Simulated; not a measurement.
# K2NiO2, HSE06: a self-consistent calculation at fixed positions

Program: an electronic-structure code (development build), plane waves with its own PAW datasets. The cell is strained, with displaced atoms. It was generated, and needn't be a real material.

## Input

Lengths are in Å, energies in eV and positions fractional. Keys for the starting density, mixing and convergence are left out.

```yaml
crystal:
  lattice:
    - [-0.023116, 4.027354, 0.010338]
    - [4.037372, -0.023116, 0.012264]
    - [1.987213, 1.98533, -6.572597]
  atoms:
    - { symbol: K, position: [0.647025, 0.660847, 0.678232] }
    - { symbol: K, position: [0.352122, 0.334968, 0.318234] }
    - { symbol: Ni, position: [0.976835, 0.97421, 0.988678], spin: 2.0 }
    - { symbol: O, position: [0.885217, 0.884172, 0.275429] }
    - { symbol: O, position: [0.12004, 0.122844, 0.742591] }
kpoints:
  mp_grid: { grid: [5, 5, 3], shift: [0, 0, 0] }
magnetization:
  spin_polarized: true
scf:
  occupations: { method: fermi_dirac }
hamiltonian:
  pseudopotentials: { kind: paw }
  xc: hse06
basis:
  ecutwfc: 420
```

## Result

- Free energy: -10050.3375 eV per cell, -2010.0675 eV per atom (its zero depends on the PAW datasets)
- Energy extrapolated to zero smearing: -10050.3375 eV per cell
- Valence electrons: 48
- k-points at the start of the run: 38
- Spin: collinear
- Total spin moment of the cell: about 2.0 μB

Electrons near each atom are the smooth valence density's integral over a sphere (radii in Å: K 1.40, Ni 1.38, O 0.95). The spheres may overlap, only waves up to 11 Å⁻¹ are summed, and the values aren't ionic charges. The spin moments are the program's own, from other spheres that don't overlap.

| Atom | Electrons | Spin moment, μB |
|---|---|---|
| K 1 | 7.84 | 0.00 |
| K 2 | 7.84 | 0.00 |
| Ni 3 | 18.25 | 1.40 |
| O 4 | 5.57 | 0.22 |
| O 5 | 5.74 | 0.28 |

Long-wave Fourier components of the smooth valence density, as its integral over the cell times exp(-iG·r), in electrons:

| h k l | d, Å | Re | Im |
|---|---|---|---|
| 0 0 1 | 6.584 | 8.91 | 1.09 |
| 0 1 0 | 3.866 | 16.0 | 2.17 |
| 1 0 0 | 3.857 | 15.1 | 2.02 |
| 0 1 1 | 3.853 | 14.0 | 2.75 |
| 1 0 1 | 3.845 | 14.9 | 2.63 |
| 0 0 2 | 3.292 | -2.67 | 2.99 |
| 0 1 -1 | 2.980 | 16.5 | 0.99 |
| 1 0 -1 | 2.975 | 16.5 | 0.64 |
| 0 1 2 | 2.962 | 15.0 | 5.40 |
| 1 0 2 | 2.960 | 15.1 | 5.05 |
| 1 -1 0 | 2.868 | 31.6 | -0.27 |
| 1 1 1 | 2.835 | 30.2 | 4.25 |
| 1 -1 1 | 2.630 | 6.97 | 0.76 |
| 1 -1 -1 | 2.628 | 8.68 | -1.11 |

This state isn't known to be the ground state.
